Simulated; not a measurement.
# Sn4Cr4P4, PBE +U: a self-consistent calculation at fixed positions

Program: an electronic-structure code (development build), plane waves with its own PAW datasets. The cell is a known structure type with other elements put in, then strained and with its atoms displaced. It was generated, and needn't be a real material.

## Input

Lengths are in Å, energies in eV and positions fractional. Keys for the starting density, mixing and convergence are left out.

```yaml
crystal:
  lattice:
    - [6.533897, -0.017035, -0.026287]
    - [-0.010423, 4.035883, 0.030811]
    - [-0.030005, 0.057479, 7.414538]
  atoms:
    - { symbol: Sn, position: [0.156819, 0.239385, 0.59468] }
    - { symbol: Sn, position: [0.343752, 0.768409, 0.071295] }
    - { symbol: Sn, position: [0.663222, 0.277654, 0.971004] }
    - { symbol: Sn, position: [0.844226, 0.741135, 0.466244] }
    - { symbol: Cr, position: [0.014212, 0.313796, 0.180913] }
    - { symbol: Cr, position: [0.462933, 0.760363, 0.711874] }
    - { symbol: Cr, position: [0.53419, 0.320775, 0.335812] }
    - { symbol: Cr, position: [0.965907, 0.737888, 0.843914] }
    - { symbol: P, position: [0.789755, 0.250463, 0.629556] }
    - { symbol: P, position: [0.718296, 0.712146, 0.127054] }
    - { symbol: P, position: [0.246035, 0.298939, 0.868289] }
    - { symbol: P, position: [0.217892, 0.726665, 0.362827] }
kpoints:
  mp_grid: { grid: [3, 5, 3], shift: [0.5, 0.0, 0.5] }
magnetization:
  spin_polarized: false
scf:
  occupations: { method: gaussian, width: 0.206 }
  lower_state_search: "off"
hamiltonian:
  pseudopotentials: { kind: paw }
  xc: pbe
  hubbard:
    projectors: all-electron-ortho-atomic
    sites: [{ species: Cr, l: d, u_eff: 2.83 }]
basis:
  ecutwfc: 420
```

## Result

- Free energy: -40601.7360 eV per cell, -3383.4780 eV per atom (its zero depends on the PAW datasets)
- Energy extrapolated to zero smearing: -40601.6317 eV per cell
- Valence electrons: 132
- k-points at the start of the run: 23
- Spin: not polarised

Electrons near each atom are the smooth valence density's integral over a sphere (radii in Å: Sn 1.40, Cr 1.40, P 1.39). The spheres may overlap, only waves up to 11 Å⁻¹ are summed, and the values aren't ionic charges.

| Atom | Electrons |
|---|---|
| Sn 1 | 12.81 |
| Sn 2 | 12.67 |
| Sn 3 | 12.77 |
| Sn 4 | 12.67 |
| Cr 5 | 13.21 |
| Cr 6 | 13.10 |
| Cr 7 | 13.18 |
| Cr 8 | 13.22 |
| P 9 | 4.98 |
| P 10 | 5.20 |
| P 11 | 5.14 |
| P 12 | 4.85 |

Eigenvalues of the Hubbard occupation matrices (for one spin):

- Cr 5 3d: 0.22 0.26 0.65 0.72 0.83
- Cr 6 3d: 0.16 0.21 0.64 0.79 0.86
- Cr 7 3d: 0.17 0.32 0.58 0.75 0.86
- Cr 8 3d: 0.23 0.26 0.54 0.78 0.86

Long-wave Fourier components of the smooth valence density, as its integral over the cell times exp(-iG·r), in electrons:

| h k l | d, Å | Re | Im |
|---|---|---|---|
| 0 0 1 | 7.414 | 4.12 | 1.65 |
| 1 0 0 | 6.534 | 1.86 | 1.46 |
| 1 0 -1 | 4.921 | -6.83 | -2.13 |
| 1 0 1 | 4.882 | -0.46 | 1.96 |
| 0 1 0 | 4.035 | -11.8 | 2.01 |
| 0 0 2 | 3.707 | 0.95 | -2.80 |
| 0 1 1 | 3.567 | -16.9 | 9.62 |
| 0 1 -1 | 3.522 | 14.3 | -5.18 |
| 1 -1 0 | 3.441 | -2.29 | -2.26 |
| 1 1 0 | 3.426 | 0.65 | -4.80 |
| 2 0 0 | 3.267 | 14.8 | 2.34 |
| 1 0 -2 | 3.235 | 17.2 | 10.1 |
| 1 0 2 | 3.213 | -13.3 | 4.79 |
| 1 -1 -1 | 3.142 | -19.1 | -3.21 |

This state isn't known to be the ground state.
